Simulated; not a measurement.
# LaFeGe3, a composed functional: a self-consistent calculation at fixed positions

Program: an electronic-structure code (development build), plane waves with its own PAW datasets. The cell matches entry 2204979 of the Crystallography Open Database, at 0.997 times its volume per atom.

## Input

Lengths are in Å, energies in eV and positions fractional. Keys for the starting density, mixing and convergence are left out.

```yaml
crystal:
  lattice:
    - [-2.1804992, 2.1804992, 4.9805878]
    - [2.1804992, -2.1804992, 4.9805878]
    - [2.1804992, 2.1804992, -4.9805878]
  atoms:
    - { symbol: La, position: [0.0, 0.0, 0.0] }
    - { symbol: Fe, position: [0.6636, 0.6636, 0.0] }
    - { symbol: Ge, position: [0.43307, 0.43307, 0.0] }
    - { symbol: Ge, position: [0.75686, 0.25686, 0.5] }
    - { symbol: Ge, position: [0.25686, 0.75686, 0.5] }
kpoints:
  mp_grid: { grid: [5, 5, 6], shift: [0.0, 0.0, 0.0] }
magnetization:
  spin_polarized: false
scf:
  occupations: { method: fermi_dirac }
  lower_state_search: "off"
hamiltonian:
  pseudopotentials: { kind: paw }
  xc: { exchange: r2scan, correlation: pbe }
basis:
  ecutwfc: 500
```

## Result

- Free energy: -23658.3931 eV per cell, -4731.6786 eV per atom (its zero depends on the PAW datasets)
- Energy extrapolated to zero smearing: -23658.3508 eV per cell
- Valence electrons: 69
- k-points at the start of the run: 48
- Spin: not polarised

Electrons near each atom are the smooth valence density's integral over a sphere (radii in Å: La 1.40, Fe 1.40, Ge 1.40). The spheres may overlap, only waves up to 11 Å⁻¹ are summed, and the values aren't ionic charges.

| Atom | Electrons |
|---|---|
| La 1 | 8.26 |
| Fe 2 | 16.11 |
| Ge 3 | 13.05 |
| Ge 4 | 13.05 |
| Ge 5 | 13.05 |

Long-wave Fourier components of the smooth valence density, as its integral over the cell times exp(-iG·r), in electrons:

| h k l | d, Å | Re | Im |
|---|---|---|---|
| 1 1 -1 | 4.981 | -15.1 | -1.47 |
| 0 1 -1 | 3.995 | -11.1 | 6.81 |
| 0 1 0 | 3.995 | -11.1 | 6.81 |
| 1 0 0 | 3.995 | -11.1 | 6.81 |
| 1 0 -1 | 3.995 | -11.1 | 6.81 |
| 0 0 1 | 3.084 | 5.95 | 0.00 |
| 1 -1 0 | 3.084 | 5.95 | 0.00 |
| 1 2 -1 | 2.642 | 10.9 | -7.95 |
| 1 2 -2 | 2.642 | 10.9 | -7.95 |
| 2 1 -1 | 2.642 | 10.9 | -7.95 |
| 2 1 -2 | 2.642 | 10.9 | -7.95 |
| 0 2 -1 | 2.622 | 21.8 | -4.20 |
| 1 1 0 | 2.622 | 21.8 | -4.20 |
| 1 1 -2 | 2.622 | 21.8 | -4.20 |

This state isn't known to be the ground state.
